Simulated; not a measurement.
# S8Cu4Br2Ta2, a composed functional: a self-consistent calculation at fixed positions

Program: an electronic-structure code (development build), plane waves with its own PAW datasets. The cell is a known structure type with other elements put in, at an estimated volume. It was generated, and needn't be a real material.

## Input

Lengths are in Å, energies in eV and positions fractional. Keys for the starting density, mixing and convergence are left out.

```yaml
crystal:
  lattice:
    - [5.56286183, 0.0, 0.0]
    - [2.78143141, -9.11128973, 0.0]
    - [0.0, 0.0, -7.4403154]
  atoms:
    - { symbol: S, position: [0.862, 0.78, 0.0018] }
    - { symbol: S, position: [0.862, 0.78, 0.4982] }
    - { symbol: S, position: [0.642, 0.22, 0.9982] }
    - { symbol: S, position: [0.642, 0.22, 0.5018] }
    - { symbol: S, position: [0.458, 0.588, 0.75] }
    - { symbol: S, position: [0.046, 0.412, 0.25] }
    - { symbol: S, position: [0.269, 0.992, 0.75] }
    - { symbol: S, position: [0.261, 0.008, 0.25] }
    - { symbol: Cu, position: [0.1096, 0.7828, 0.75] }
    - { symbol: Cu, position: [0.8924, 0.2172, 0.25] }
    - { symbol: Cu, position: [0.534, 0.0, 0.0] }
    - { symbol: Cu, position: [0.534, 0.0, 0.5] }
    - { symbol: Br, position: [0.0762, 0.3636, 0.75] }
    - { symbol: Br, position: [0.4398, 0.6364, 0.25] }
    - { symbol: Ta, position: [0.6124, 0.7732, 0.75] }
    - { symbol: Ta, position: [0.3856, 0.2268, 0.25] }
kpoints:
  mp_grid: { grid: [4, 2, 3], shift: [0.0, 0.5, 0.5] }
magnetization:
  spin_polarized: false
scf:
  occupations: { method: gaussian, width: 0.0302 }
  lower_state_search: "off"
hamiltonian:
  pseudopotentials: { kind: paw }
  xc: { exchange: r2scan, correlation: pbesol }
basis:
  ecutwfc: 500
```

## Result

- Free energy: -59330.3079 eV per cell, -3708.1442 eV per atom (its zero depends on the PAW datasets)
- Energy extrapolated to zero smearing: -59330.3033 eV per cell
- Valence electrons: 164
- k-points at the start of the run: 8
- Spin: not polarised

Electrons near each atom are the smooth valence density's integral over a sphere (radii in Å: S 1.32, Cu 1.40, Br 1.40, Ta 1.40). The spheres may overlap, only waves up to 11 Å⁻¹ are summed, and the values aren't ionic charges.

| Atom | Electrons |
|---|---|
| S 1 | 5.38 |
| S 2 | 5.38 |
| S 3 | 5.38 |
| S 4 | 5.38 |
| S 5 | 5.44 |
| S 6 | 5.44 |
| S 7 | 5.41 |
| S 8 | 5.42 |
| Cu 9 | 18.75 |
| Cu 10 | 18.75 |
| Cu 11 | 18.67 |
| Cu 12 | 18.67 |
| Br 13 | 5.90 |
| Br 14 | 5.90 |
| Ta 15 | 11.53 |
| Ta 16 | 11.53 |

Long-wave Fourier components of the smooth valence density, as its integral over the cell times exp(-iG·r), in electrons:

| h k l | d, Å | Re | Im |
|---|---|---|---|
| 0 1 0 | 9.111 | 44.8 | 0.00 |
| 0 1 1 | 5.763 | -51.5 | 0.00 |
| 0 1 -1 | 5.763 | 51.5 | 0.00 |
| 1 1 0 | 5.321 | -23.1 | 5.09 |
| 1 0 0 | 5.321 | -23.1 | 5.09 |
| 0 2 0 | 4.556 | -19.8 | 0.00 |
| 1 0 1 | 4.328 | 9.29 | 0.20 |
| 1 0 -1 | 4.328 | -9.29 | -0.20 |
| 1 1 1 | 4.328 | -9.30 | -0.20 |
| 1 1 -1 | 4.328 | 9.30 | 0.20 |
| 1 2 0 | 4.102 | -37.6 | 6.28 |
| 1 -1 0 | 4.102 | -37.6 | 6.28 |
| 0 2 1 | 3.885 | -20.0 | 0.00 |
| 0 2 -1 | 3.885 | 20.0 | 0.00 |

This state isn't known to be the ground state.
